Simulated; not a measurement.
# Au2Si2Ce, PBE with spin-orbit coupling: a self-consistent calculation at fixed positions

Program: an electronic-structure code (development build), plane waves with its own PAW datasets. The cell is strained, with displaced atoms. It was generated, and needn't be a real material.

## Input

Lengths are in Å, energies in eV and positions fractional. Keys for the starting density, mixing and convergence are left out.

```yaml
crystal:
  lattice:
    - [0.047388, 4.259796, -0.057069]
    - [4.373304, 0.047388, -0.019547]
    - [2.233554, 2.221348, -5.156067]
  atoms:
    - { symbol: Au, position: [0.761752, 0.28399, 0.474726] }
    - { symbol: Au, position: [0.230205, 0.741853, 0.506584] }
    - { symbol: Si, position: [0.382382, 0.357567, 0.231496] }
    - { symbol: Si, position: [0.599141, 0.611909, 0.759115] }
    - { symbol: Ce, position: [0.030488, 0.99352, 0.001332], spin: 1, spin_axis: [0.36966, 0.36764, -0.85334] }
kpoints:
  mp_grid: { grid: [5, 5, 4], shift: [0.5, 0.5, 0.5] }
magnetization:
  noncollinear: true
  spin_orbit: true
scf:
  occupations: { method: fermi_dirac }
hamiltonian:
  pseudopotentials: { kind: paw_fr }
  xc: pbe
basis:
  ecutwfc: 420
```

## Result

- Free energy: -34229.6805 eV per cell, -6845.9361 eV per atom (its zero depends on the PAW datasets)
- Energy extrapolated to zero smearing: -34229.5777 eV per cell
- Valence electrons: 58
- k-points at the start of the run: 100
- Spin: spinor wavefunctions
- Total spin moment of the cell: about (-0.2, -0.2, -0.5) μB

Electrons near each atom are the smooth valence density's integral over a sphere (radii in Å: Au 1.40, Si 1.40, Ce 1.40). The spheres may overlap, only waves up to 11 Å⁻¹ are summed, and the values aren't ionic charges. The spin moments are the program's own, under a smooth weight round each atom that overlaps its neighbours', so an atom can show some of a neighbour's spin and they needn't add up to the total.

| Atom | Electrons | Spin moment (x, y, z), μB |
|---|---|---|
| Au 1 | 18.07 | 0.00, 0.00, 0.00 |
| Au 2 | 18.06 | 0.00, 0.00, 0.00 |
| Si 3 | 3.60 | 0.00, 0.00, 0.00 |
| Si 4 | 3.57 | 0.00, 0.00, 0.00 |
| Ce 5 | 9.30 | -0.16, -0.15, -0.43 |

Long-wave Fourier components of the smooth valence density, as the integral over the cell of the density times exp(-iG·r), in electrons:

| h k l | d, Å | Re | Im |
|---|---|---|---|
| 0 0 1 | 5.116 | -22.7 | -1.92 |
| 0 1 1 | 4.033 | 4.65 | -0.19 |
| 0 1 0 | 4.008 | 0.24 | 0.32 |
| 1 0 1 | 3.969 | 3.88 | -1.60 |
| 1 0 0 | 3.895 | 6.27 | -1.38 |
| 1 1 1 | 3.084 | -16.8 | -0.38 |
| 1 -1 0 | 3.018 | -16.8 | -3.66 |
| 0 1 2 | 2.701 | 5.96 | 0.25 |
| 1 0 2 | 2.697 | 2.45 | -0.98 |
| 0 1 -1 | 2.678 | 9.34 | -0.44 |
| 1 1 2 | 2.671 | 24.5 | 0.70 |
| 1 0 -1 | 2.628 | 0.07 | -0.48 |
| 1 -1 1 | 2.614 | 23.2 | 2.51 |
| 1 1 0 | 2.612 | 23.3 | -1.61 |

This state isn't known to be the ground state. An open f shell has many self-consistent states, and a run often ends in a higher one.
